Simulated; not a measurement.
# CaIn2Sn2, HSE06 with spin-orbit coupling: a self-consistent calculation at fixed positions

Program: an electronic-structure code (development build), plane waves with its own PAW datasets. The cell is a known structure type with other elements put in, at an estimated volume. It was generated, and needn't be a real material.

## Input

Lengths are in Å, energies in eV and positions fractional. Keys for the starting density, mixing and convergence are left out.

```yaml
crystal:
  lattice:
    - [4.650925, 0.0, 0.0]
    - [-2.325463, 4.027824, 0.0]
    - [0.0, 0.0, 7.993078]
  atoms:
    - { symbol: Ca, position: [0.0, 0.0, 0.0] }
    - { symbol: In, position: [0.3333, 0.6667, 0.6293] }
    - { symbol: In, position: [0.6667, 0.3333, 0.3707] }
    - { symbol: Sn, position: [0.3333, 0.6667, 0.26217] }
    - { symbol: Sn, position: [0.6667, 0.3333, 0.73783] }
kpoints:
  mp_grid: { grid: [3, 3, 1], shift: [0, 0, 0] }
magnetization:
  noncollinear: true
  spin_orbit: true
scf:
  occupations: { method: fermi_dirac }
hamiltonian:
  pseudopotentials: { kind: paw_fr }
  xc: hse06
basis:
  ecutwfc: 420
```

## Result

The hybrid ran on the mesh above. Its free energy and density were then corrected to a 5×5×3 mesh, by adding the change that a PBE run showed between the two meshes.

- Free energy: -25070.9189 eV per cell, -5014.1838 eV per atom (its zero depends on the PAW datasets)
- Valence electrons: 64
- k-points at the start of the run: 4
- Spin: spinor wavefunctions, with every site's spin moment under 0.01 μB

Electrons near each atom are the smooth valence density's integral over a sphere (radii in Å: Ca 1.40, In 1.40, Sn 1.40). The spheres may overlap, only waves up to 11 Å⁻¹ are summed, and the values aren't ionic charges.

| Atom | Electrons |
|---|---|
| Ca 1 | 8.27 |
| In 2 | 11.49 |
| In 3 | 11.49 |
| Sn 4 | 12.39 |
| Sn 5 | 12.39 |

Long-wave Fourier components of the smooth valence density, as its integral over the cell times exp(-iG·r), in electrons:

| h k l | d, Å | Re | Im |
|---|---|---|---|
| 0 0 1 | 7.993 | -9.36 | 0.00 |
| 0 1 0 | 4.028 | -12.7 | 0.00 |
| 1 0 0 | 4.028 | -12.7 | 0.00 |
| 1 -1 0 | 4.028 | -12.8 | 0.00 |
| 0 0 2 | 3.997 | -14.2 | 0.00 |
| 0 1 1 | 3.597 | 18.3 | 0.00 |
| 0 1 -1 | 3.597 | 7.61 | 0.00 |
| 1 0 1 | 3.597 | 7.61 | 0.00 |
| 1 0 -1 | 3.597 | 18.3 | 0.00 |
| 1 -1 1 | 3.597 | 18.3 | 0.00 |
| 1 -1 -1 | 3.597 | 7.62 | 0.00 |
| 0 1 2 | 2.837 | 23.7 | 0.00 |
| 0 1 -2 | 2.837 | 2.96 | 0.00 |
| 1 0 2 | 2.837 | 2.96 | 0.00 |

This state isn't known to be the ground state.
